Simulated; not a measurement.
# Fe2Si4Ge4, r2SCAN: a self-consistent calculation at fixed positions

Program: an electronic-structure code (development build), plane waves with its own PAW datasets. The cell is a known structure type with other elements put in, at an estimated volume. It was generated, and needn't be a real material.

## Input

Lengths are in Å, energies in eV and positions fractional. Keys for the starting density, mixing and convergence are left out.

```yaml
crystal:
  lattice:
    - [0.0, 3.90977074, 0.0]
    - [4.93577769, -1.95488487, 0.0]
    - [-0.45671138, 1.95488487, -8.2322806]
  atoms:
    - { symbol: Fe, position: [0.2715, 0.9142, 0.3712], spin: 4.0 }
    - { symbol: Fe, position: [0.7285, 0.0858, 0.6288], spin: 4.0 }
    - { symbol: Si, position: [0.3537, 0.2705, 0.5631] }
    - { symbol: Si, position: [0.6463, 0.7295, 0.4369] }
    - { symbol: Si, position: [0.4951, 0.867, 0.8768] }
    - { symbol: Si, position: [0.5049, 0.133, 0.1232] }
    - { symbol: Ge, position: [0.99902, 0.67164, 0.6736] }
    - { symbol: Ge, position: [0.00098, 0.32836, 0.3264] }
    - { symbol: Ge, position: [0.18866, 0.26872, 0.8914] }
    - { symbol: Ge, position: [0.81134, 0.73128, 0.1086] }
kpoints:
  mp_grid: { grid: [5, 4, 3], shift: [0.0, 0.5, 0.5] }
magnetization:
  spin_polarized: true
scf:
  occupations: { method: fermi_dirac }
hamiltonian:
  pseudopotentials: { kind: paw }
  xc: r2scan
basis:
  ecutwfc: 500
```

## Result

- Free energy: -28735.1894 eV per cell, -2873.5189 eV per atom (its zero depends on the PAW datasets)
- Energy extrapolated to zero smearing: -28735.1131 eV per cell
- Valence electrons: 104
- k-points at the start of the run: 30
- Spin: collinear
- Total spin moment of the cell: about 3.2 μB

Electrons near each atom are the smooth valence density's integral over a sphere (radii in Å: Fe 1.40, Si 1.40, Ge 1.40). The spheres may overlap, only waves up to 11 Å⁻¹ are summed, and the values aren't ionic charges. The spin moments are the program's own, from other spheres that don't overlap.

| Atom | Electrons | Spin moment, μB |
|---|---|---|
| Fe 1 | 16.11 | 1.75 |
| Fe 2 | 16.11 | 1.75 |
| Si 3 | 3.79 | -0.06 |
| Si 4 | 3.79 | -0.06 |
| Si 5 | 3.40 | -0.02 |
| Si 6 | 3.40 | -0.02 |
| Ge 7 | 12.82 | 0.01 |
| Ge 8 | 12.82 | 0.01 |
| Ge 9 | 12.73 | -0.02 |
| Ge 10 | 12.73 | -0.02 |

Long-wave Fourier components of the smooth valence density, as its integral over the cell times exp(-iG·r), in electrons:

| h k l | d, Å | Re | Im |
|---|---|---|---|
| 0 0 1 | 8.232 | -14.2 | 0.00 |
| 0 1 0 | 4.928 | 12.7 | 0.00 |
| 0 1 -1 | 4.336 | -16.4 | 0.00 |
| 0 1 1 | 4.129 | -4.59 | 0.00 |
| 0 0 2 | 4.116 | -6.52 | 0.00 |
| 1 0 0 | 3.564 | 20.5 | 0.00 |
| 1 -1 1 | 3.564 | 20.5 | 0.00 |
| 1 0 1 | 3.534 | -6.46 | 0.00 |
| 1 -1 0 | 3.534 | -6.46 | 0.00 |
| 0 1 -2 | 3.249 | -14.2 | 0.00 |
| 0 1 2 | 3.076 | 21.6 | 0.00 |
| 1 0 -1 | 3.059 | 3.17 | 0.00 |
| 1 -1 2 | 3.059 | 3.17 | 0.00 |
| 1 0 2 | 3.002 | 28.8 | 0.00 |

This state isn't known to be the ground state.
